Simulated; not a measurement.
# Te2Au2Rb2, r2SCAN: a self-consistent calculation at fixed positions

Program: an electronic-structure code (development build), plane waves with its own PAW datasets. The cell is strained, with displaced atoms. It was generated, and needn't be a real material.

## Input

Lengths are in Å, energies in eV and positions fractional. Keys for the starting density, mixing and convergence are left out.

```yaml
crystal:
  lattice:
    - [5.923434, 0.065034, 0.077904]
    - [0.055634, 4.953498, -0.06038]
    - [0.094558, -0.085671, 7.130639]
  atoms:
    - { symbol: Te, position: [0.250584, 0.00286, 0.303703] }
    - { symbol: Te, position: [0.751635, 0.003432, 0.701462] }
    - { symbol: Au, position: [0.993966, 0.000914, 0.004507] }
    - { symbol: Au, position: [0.48945, 0.996779, 0.003017] }
    - { symbol: Rb, position: [0.255051, 0.5153, 0.705745] }
    - { symbol: Rb, position: [0.754032, 0.498113, 0.290876] }
kpoints:
  mp_grid: { grid: [3, 4, 3], shift: [0.0, 0.0, 0.0] }
magnetization:
  spin_polarized: false
scf:
  occupations: { method: fermi_dirac }
  lower_state_search: "off"
hamiltonian:
  pseudopotentials: { kind: paw }
  xc: r2scan
basis:
  ecutwfc: 500
```

## Result

- Free energy: -46877.2513 eV per cell, -7812.8752 eV per atom (its zero depends on the PAW datasets)
- Energy extrapolated to zero smearing: -46877.2511 eV per cell
- Valence electrons: 88
- k-points at the start of the run: 19
- Spin: not polarised

Electrons near each atom are the smooth valence density's integral over a sphere (radii in Å: Te 1.40, Au 1.40, Rb 1.40). The spheres may overlap, only waves up to 11 Å⁻¹ are summed, and the values aren't ionic charges.

| Atom | Electrons |
|---|---|
| Te 1 | 14.23 |
| Te 2 | 14.20 |
| Au 3 | 17.90 |
| Au 4 | 17.95 |
| Rb 5 | 7.46 |
| Rb 6 | 7.46 |

Long-wave Fourier components of the smooth valence density, as the integral over the cell of the density times exp(-iG·r), in electrons:

| h k l | d, Å | Re | Im |
|---|---|---|---|
| 0 0 1 | 7.127 | 21.6 | -0.71 |
| 1 0 0 | 5.921 | 0.07 | -0.47 |
| 0 1 0 | 4.952 | 44.4 | 0.27 |
| 1 0 1 | 4.615 | -12.0 | -0.24 |
| 1 0 -1 | 4.495 | 11.9 | 0.39 |
| 0 1 -1 | 4.114 | 25.2 | 0.73 |
| 0 1 1 | 4.020 | 23.8 | -0.29 |
| 1 1 0 | 3.841 | 0.78 | -0.80 |
| 1 -1 0 | 3.757 | -0.49 | -0.04 |
| 0 0 2 | 3.564 | 0.67 | -0.89 |
| 1 1 -1 | 3.384 | 28.6 | -1.53 |
| 1 1 1 | 3.379 | -28.8 | 0.58 |
| 1 -1 1 | 3.373 | -28.5 | -0.30 |
| 1 -1 -1 | 3.275 | 28.0 | 0.67 |

This state isn't known to be the ground state.
